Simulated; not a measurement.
# ThCs2Cl6, r2SCAN with spin-orbit coupling: a self-consistent calculation at fixed positions

Program: an electronic-structure code (development build), plane waves with its own PAW datasets. The cell is a known structure type with other elements put in, at an estimated volume. It was generated, and needn't be a real material.

## Input

Lengths are in Å, energies in eV and positions fractional. Keys for the starting density, mixing and convergence are left out.

```yaml
crystal:
  lattice:
    - [0.0, 5.254065, 5.254065]
    - [5.254065, 0.0, 5.254065]
    - [5.254065, 5.254065, 0.0]
  atoms:
    - { symbol: Th, position: [0.0, 0.0, 0.0] }
    - { symbol: Cs, position: [0.25, 0.25, 0.25] }
    - { symbol: Cs, position: [0.75, 0.75, 0.75] }
    - { symbol: Cl, position: [0.77, 0.23, 0.23] }
    - { symbol: Cl, position: [0.23, 0.77, 0.23] }
    - { symbol: Cl, position: [0.23, 0.77, 0.77] }
    - { symbol: Cl, position: [0.77, 0.23, 0.77] }
    - { symbol: Cl, position: [0.23, 0.23, 0.77] }
    - { symbol: Cl, position: [0.77, 0.77, 0.23] }
kpoints:
  mp_grid: { grid: [3, 3, 3], shift: [0.0, 0.0, 0.0] }
magnetization:
  noncollinear: true
  spin_orbit: true
scf:
  occupations: { method: fermi_dirac, width: 0.0643 }
hamiltonian:
  pseudopotentials: { kind: paw_fr }
  xc: r2scan
basis:
  ecutwfc: 500
```

## Result

- Free energy: -31077.5542 eV per cell, -3453.0616 eV per atom (its zero depends on the PAW datasets)
- Energy extrapolated to zero smearing: -31077.5542 eV per cell
- Valence electrons: 72
- k-points at the start of the run: 4
- Spin: spinor wavefunctions, with every site's spin moment under 0.01 μB

Electrons near each atom are the smooth valence density's integral over a sphere (radii in Å: Th 1.40, Cs 1.40, Cl 1.28). The spheres may overlap, only waves up to 11 Å⁻¹ are summed, and the values aren't ionic charges.

| Atom | Electrons |
|---|---|
| Th 1 | 9.18 |
| Cs 2 | 6.67 |
| Cs 3 | 6.67 |
| Cl 4 | 6.39 |
| Cl 5 | 6.39 |
| Cl 6 | 6.39 |
| Cl 7 | 6.39 |
| Cl 8 | 6.39 |
| Cl 9 | 6.39 |

Long-wave Fourier components of the smooth valence density, as the integral over the cell of the density times exp(-iG·r), in electrons:

| h k l | d, Å | Re | Im |
|---|---|---|---|
| 0 0 1 | 6.067 | 13.2 | 0.00 |
| 0 1 0 | 6.067 | 13.2 | 0.00 |
| 1 0 0 | 6.067 | 13.2 | 0.00 |
| 1 1 1 | 6.067 | 13.2 | 0.00 |
| 0 1 1 | 5.254 | 7.82 | 0.00 |
| 1 0 1 | 5.254 | 7.82 | 0.00 |
| 1 1 0 | 5.254 | 7.82 | 0.00 |
| 0 1 -1 | 3.715 | 5.64 | 0.00 |
| 1 0 -1 | 3.715 | 5.64 | 0.00 |
| 1 1 2 | 3.715 | 5.64 | 0.00 |
| 1 2 1 | 3.715 | 5.64 | 0.00 |
| 1 -1 0 | 3.715 | 5.64 | 0.00 |
| 2 1 1 | 3.715 | 5.64 | 0.00 |
| 0 1 2 | 3.168 | 3.44 | 0.00 |

This state isn't known to be the ground state.
